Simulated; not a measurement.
# CrS2Li, PBE0: a self-consistent calculation at fixed positions

Program: an electronic-structure code (development build), plane waves with its own PAW datasets. The cell matches entry 4344371 of the Crystallography Open Database, at 1.015 times its volume per atom.

## Input

Lengths are in Å, energies in eV and positions fractional. Keys for the starting density, mixing and convergence are left out.

```yaml
crystal:
  lattice:
    - [1.736456, 3.007626, 0.0]
    - [-1.736456, 3.007626, 0.0]
    - [0.0, 0.0, 6.049459]
  atoms:
    - { symbol: Cr, position: [0.0, 0.0, 0.0], spin: 3.0 }
    - { symbol: S, position: [0.3333, 0.3334, 0.2247] }
    - { symbol: S, position: [0.6667, 0.6666, 0.7753] }
    - { symbol: Li, position: [0.0, 0.0, 0.5] }
kpoints:
  mp_grid: { grid: [4, 4, 2], shift: [0, 0, 0] }
magnetization:
  spin_polarized: true
scf:
  occupations: { method: gaussian, width: 0.2086 }
hamiltonian:
  pseudopotentials: { kind: paw }
  xc: pbe0
basis:
  ecutwfc: 420
```

## Result

The hybrid ran on the mesh above. Its free energy and density were then corrected to a 6×6×3 mesh, by adding the change that a PBE run showed between the two meshes.

- Free energy: -5392.2062 eV per cell, -1348.0516 eV per atom (its zero depends on the PAW datasets)
- Valence electrons: 29
- k-points at the start of the run: 14
- Spin: collinear
- Total spin moment of the cell: about 3.0 μB

Electrons near each atom are the smooth valence density's integral over a sphere (radii in Å: Cr 1.40, S 1.32, Li 1.40). The spheres may overlap, only waves up to 11 Å⁻¹ are summed, and the values aren't ionic charges. The spin moments are the program's own, from other spheres that don't overlap.

| Atom | Electrons | Spin moment, μB |
|---|---|---|
| Cr 1 | 13.34 | 2.85 |
| S 2 | 5.48 | -0.07 |
| S 3 | 5.48 | -0.07 |
| Li 4 | 2.73 | 0.00 |

Long-wave Fourier components of the smooth valence density, as its integral over the cell times exp(-iG·r), in electrons:

| h k l | d, Å | Re | Im |
|---|---|---|---|
| 0 0 1 | 6.050 | 11.5 | 0.00 |
| 0 0 2 | 3.025 | 6.06 | 0.00 |
| 0 1 0 | 3.008 | 8.48 | 0.00 |
| 1 0 0 | 3.008 | 8.49 | 0.00 |
| 1 1 0 | 3.008 | 8.49 | 0.00 |
| 0 1 1 | 2.693 | 2.86 | 0.00 |
| 0 1 -1 | 2.693 | 10.2 | 0.00 |
| 1 0 1 | 2.693 | 2.86 | 0.00 |
| 1 0 -1 | 2.693 | 10.2 | 0.00 |
| 1 1 1 | 2.693 | 10.2 | 0.00 |
| 1 1 -1 | 2.693 | 2.86 | 0.00 |
| 0 1 2 | 2.133 | 8.98 | 0.00 |
| 0 1 -2 | 2.133 | 10.2 | 0.00 |
| 1 0 2 | 2.133 | 8.98 | 0.00 |

This state isn't known to be the ground state. A hybrid can settle in a wrong state on a partly filled d or f shell, so these values are doubtful.
